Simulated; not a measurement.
# ScSi11C12, r2SCAN: a self-consistent calculation at fixed positions

Program: an electronic-structure code (development build), plane waves with its own PAW datasets. The cell is a crystal's, with a point defect. It was generated, and needn't be a real material.

## Input

Lengths are in Å, energies in eV and positions fractional. Keys for the starting density, mixing and convergence are left out.

```yaml
crystal:
  lattice:
    - [0.0, 4.35444013, 4.35444013]
    - [4.35444013, 0.0, 4.35444013]
    - [6.53166019, 6.53166019, 0.0]
  atoms:
    - { symbol: Sc, position: [0.0, 0.0, 0.0] }
    - { symbol: Si, position: [0.0, 0.0, 0.333333333] }
    - { symbol: Si, position: [0.0, 0.0, 0.666666667] }
    - { symbol: Si, position: [0.0, 0.5, 0.0] }
    - { symbol: Si, position: [0.0, 0.5, 0.333333333] }
    - { symbol: Si, position: [0.0, 0.5, 0.666666667] }
    - { symbol: Si, position: [0.5, 0.0, 0.0] }
    - { symbol: Si, position: [0.5, 0.0, 0.333333333] }
    - { symbol: Si, position: [0.5, 0.0, 0.666666667] }
    - { symbol: Si, position: [0.5, 0.5, 0.0] }
    - { symbol: Si, position: [0.5, 0.5, 0.333333333] }
    - { symbol: Si, position: [0.5, 0.5, 0.666666667] }
    - { symbol: C, position: [0.125, 0.125, 0.083333333], spin: 0.25 }
    - { symbol: C, position: [0.125, 0.125, 0.416666667] }
    - { symbol: C, position: [0.125, 0.125, 0.75], spin: 0.25 }
    - { symbol: C, position: [0.125, 0.625, 0.083333333], spin: 0.25 }
    - { symbol: C, position: [0.125, 0.625, 0.416666667] }
    - { symbol: C, position: [0.125, 0.625, 0.75] }
    - { symbol: C, position: [0.625, 0.125, 0.083333333], spin: 0.25 }
    - { symbol: C, position: [0.625, 0.125, 0.416666667] }
    - { symbol: C, position: [0.625, 0.125, 0.75] }
    - { symbol: C, position: [0.625, 0.625, 0.083333333] }
    - { symbol: C, position: [0.625, 0.625, 0.416666667] }
    - { symbol: C, position: [0.625, 0.625, 0.75] }
kpoints:
  mp_grid: { grid: [4, 4, 3], shift: [0.5, 0.5, 0.0] }
magnetization:
  spin_polarized: true
scf:
  occupations: { method: fermi_dirac, width: 0.0508 }
hamiltonian:
  pseudopotentials: { kind: paw }
  xc: r2scan
basis:
  ecutwfc: 500
```

## Result

- Free energy: -12192.1292 eV per cell, -508.0054 eV per atom (its zero depends on the PAW datasets)
- Energy extrapolated to zero smearing: -12192.1126 eV per cell
- Valence electrons: 103
- k-points at the start of the run: 16
- Spin: collinear
- Total spin moment of the cell: about 1.0 μB

Electrons near each atom are the smooth valence density's integral over a sphere (radii in Å: Sc 1.40, Si 1.40, C 1.06). The spheres may overlap, only waves up to 11 Å⁻¹ are summed, and the values aren't ionic charges. The spin moments are the program's own, from other spheres that don't overlap.

| Atom | Electrons | Spin moment, μB |
|---|---|---|
| Sc 1 | 11.30 | 0.11 |
| Si 2 | 4.54 | 0.00 |
| Si 3 | 4.54 | 0.00 |
| Si 4 | 4.54 | 0.00 |
| Si 5 | 4.54 | 0.00 |
| Si 6 | 4.54 | 0.00 |
| Si 7 | 4.54 | 0.00 |
| Si 8 | 4.54 | 0.00 |
| Si 9 | 4.54 | 0.00 |
| Si 10 | 4.54 | 0.00 |
| Si 11 | 4.53 | 0.00 |
| Si 12 | 4.53 | 0.00 |
| C 13 | 4.29 | 0.18 |
| C 14 | 4.28 | 0.04 |
| C 15 | 4.33 | 0.06 |
| C 16 | 4.30 | 0.14 |
| C 17 | 4.29 | 0.01 |
| C 18 | 4.29 | 0.00 |
| C 19 | 4.30 | 0.14 |
| C 20 | 4.29 | 0.01 |
| C 21 | 4.29 | 0.00 |
| C 22 | 4.29 | 0.01 |
| C 23 | 4.29 | 0.01 |
| C 24 | 4.29 | 0.00 |

Long-wave Fourier components of the smooth valence density, as its integral over the cell times exp(-iG·r), in electrons:

| h k l | d, Å | Re | Im |
|---|---|---|---|
| 0 0 1 | 7.542 | 6.70 | 0.03 |
| 1 1 1 | 5.333 | 6.45 | 0.02 |
| 0 1 0 | 5.028 | 6.37 | -0.03 |
| 1 0 0 | 5.028 | 6.37 | -0.03 |
| 0 1 1 | 5.028 | 6.36 | 0.02 |
| 1 0 1 | 5.028 | 6.36 | 0.02 |
| 1 1 0 | 4.354 | 6.15 | -0.01 |
| 1 1 2 | 4.354 | 6.18 | 0.06 |
| 0 0 2 | 3.771 | 5.89 | -0.02 |
| 0 1 -1 | 3.659 | 5.87 | -0.02 |
| 1 0 -1 | 3.659 | 5.87 | -0.02 |
| 1 0 2 | 3.659 | 5.84 | 0.03 |
| 0 1 2 | 3.659 | 5.84 | 0.03 |
| 1 -1 0 | 3.079 | 5.55 | 0.00 |

This state isn't known to be the ground state.
